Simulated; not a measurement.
# RbF3V, PBE +U: a self-consistent calculation at fixed positions

Program: an electronic-structure code (development build), plane waves with its own PAW datasets. The cell is strained, with displaced atoms. It was generated, and needn't be a real material.

## Input

Lengths are in Å, energies in eV and positions fractional. Keys for the starting density, mixing and convergence are left out.

```yaml
crystal:
  lattice:
    - [4.212657, -0.022444, 0.012659]
    - [-0.022444, 4.082986, -0.056954]
    - [0.012659, -0.056954, 4.146227]
  atoms:
    - { symbol: Rb, position: [0.946926, 0.990729, 0.005575] }
    - { symbol: F, position: [0.527586, 0.467929, 0.954848] }
    - { symbol: F, position: [0.956153, 0.482848, 0.542161] }
    - { symbol: F, position: [0.513589, 0.991479, 0.484931] }
    - { symbol: V, position: [0.501669, 0.459976, 0.509366] }
kpoints:
  mp_grid: { grid: [4, 5, 4], shift: [0.0, 0.0, 0.5] }
magnetization:
  spin_polarized: true
scf:
  occupations: { method: fermi_dirac }
hamiltonian:
  pseudopotentials: { kind: paw }
  xc: pbe
  hubbard:
    projectors: all-electron-ortho-atomic
    sites: [{ species: V, l: d, u_eff: 5.04 }]
basis:
  ecutwfc: 420
```

## Result

- Free energy: -8607.3447 eV per cell, -1721.4689 eV per atom (its zero depends on the PAW datasets)
- Energy extrapolated to zero smearing: -8607.3447 eV per cell
- Valence electrons: 43
- k-points at the start of the run: 40
- Spin: collinear
- Total spin moment of the cell: about 3.0 μB

Electrons near each atom are the smooth valence density's integral over a sphere (radii in Å: Rb 1.40, F 0.96, V 1.40). The spheres may overlap, only waves up to 11 Å⁻¹ are summed, and the values aren't ionic charges. The spin moments are the program's own, from other spheres that don't overlap.

| Atom | Electrons | Spin moment, μB |
|---|---|---|
| Rb 1 | 7.51 | 0.00 |
| F 2 | 6.79 | 0.02 |
| F 3 | 6.77 | 0.01 |
| F 4 | 6.78 | 0.02 |
| V 5 | 12.70 | 2.03 |

Eigenvalues of the Hubbard occupation matrices (spin up; spin down):

- V 5 3d: 0.11 0.12 0.99 1.00 1.00; 0.04 0.04 0.04 0.09 0.10

Long-wave Fourier components of the smooth valence density, as its integral over the cell times exp(-iG·r), in electrons:

| h k l | d, Å | Re | Im |
|---|---|---|---|
| 1 0 0 | 4.212 | -10.9 | 5.37 |
| 0 0 1 | 4.145 | -10.4 | 3.19 |
| 0 1 0 | 4.082 | -9.94 | -3.71 |
| 1 0 1 | 2.963 | 6.77 | 0.00 |
| 0 1 -1 | 2.949 | 6.11 | 5.61 |
| 1 -1 0 | 2.947 | 6.19 | -3.22 |
| 1 0 -1 | 2.946 | 7.85 | 0.48 |
| 1 1 0 | 2.916 | 6.66 | 1.79 |
| 0 1 1 | 2.869 | 7.13 | -2.52 |
| 1 -1 1 | 2.430 | 10.5 | 1.88 |
| 1 1 -1 | 2.403 | 9.06 | 0.17 |
| 1 -1 -1 | 2.375 | 8.49 | 0.28 |
| 1 1 1 | 2.367 | 9.64 | 2.02 |
| 2 0 0 | 2.106 | 19.7 | 1.28 |

This state isn't known to be the ground state.
